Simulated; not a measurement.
# Na2N4P2, PBEsol: a self-consistent calculation at fixed positions

Program: an electronic-structure code (development build), plane waves with its own PAW datasets. The cell is a known structure type with other elements put in, at an estimated volume, with no exact symmetry. It was generated, and needn't be a real material.

## Input

Lengths are in Å, energies in eV and positions fractional. Keys for the starting density, mixing and convergence are left out.

```yaml
crystal:
  lattice:
    - [-2.45257084, 2.43069431, 3.43338949]
    - [2.42171301, -2.4248401, 3.40722331]
    - [2.45614538, 2.42841465, -3.429217]
  atoms:
    - { symbol: Na, position: [0.501039, 0.514369, 0.003415] }
    - { symbol: Na, position: [0.23982, 0.745138, 0.483466] }
    - { symbol: "N", position: [0.374004, 0.252498, 0.373009] }
    - { symbol: "N", position: [0.7538, 0.132321, 0.137004] }
    - { symbol: "N", position: [0.883353, 0.004094, 0.637189] }
    - { symbol: "N", position: [0.997395, 0.612473, 0.883115] }
    - { symbol: P, position: [0.012888, 0.020417, 0.026652] }
    - { symbol: P, position: [0.745842, 0.245659, 0.48916] }
kpoints:
  mp_grid: { grid: [5, 5, 5], shift: [0.0, 0.0, 0.0] }
magnetization:
  spin_polarized: false
scf:
  occupations: { method: fermi_dirac }
  lower_state_search: "off"
hamiltonian:
  pseudopotentials: { kind: paw }
  xc: pbesol
basis:
  ecutwfc: 420
```

## Result

- Free energy: -5950.9104 eV per cell, -743.8638 eV per atom (its zero depends on the PAW datasets)
- Energy extrapolated to zero smearing: -5950.9104 eV per cell
- Valence electrons: 48
- k-points at the start of the run: 63
- Spin: not polarised

Electrons near each atom are the smooth valence density's integral over a sphere (radii in Å: Na 1.40, N 1.02, P 1.39). The spheres may overlap, only waves up to 11 Å⁻¹ are summed, and the values aren't ionic charges.

| Atom | Electrons |
|---|---|
| Na 1 | 8.57 |
| Na 2 | 8.60 |
| N 3 | 5.52 |
| N 4 | 5.50 |
| N 5 | 5.37 |
| N 6 | 5.32 |
| P 7 | 8.07 |
| P 8 | 8.31 |

Long-wave Fourier components of the smooth valence density, as the integral over the cell of the density times exp(-iG·r), in electrons:

| h k l | d, Å | Re | Im |
|---|---|---|---|
| 1 0 -1 | 3.989 | -0.36 | 0.78 |
| 1 0 0 | 3.965 | 0.00 | -0.96 |
| 0 1 -1 | 3.958 | -1.48 | -0.24 |
| 0 1 0 | 3.955 | -1.32 | 0.60 |
| 0 0 1 | 3.445 | 0.19 | -1.53 |
| 1 -1 0 | 3.440 | -0.12 | 0.55 |
| 1 1 -1 | 3.420 | -0.70 | -0.56 |
| 1 -1 -1 | 2.439 | 8.09 | 0.12 |
| 2 0 -1 | 2.435 | 13.9 | -8.02 |
| 1 1 -2 | 2.433 | 13.1 | 7.20 |
| 1 -1 1 | 2.429 | 7.78 | 1.37 |
| 1 1 0 | 2.421 | 13.8 | 7.50 |
| 0 2 -1 | 2.416 | 14.1 | -10.0 |
| 1 0 -2 | 2.082 | -11.2 | -4.49 |

This state isn't known to be the ground state.
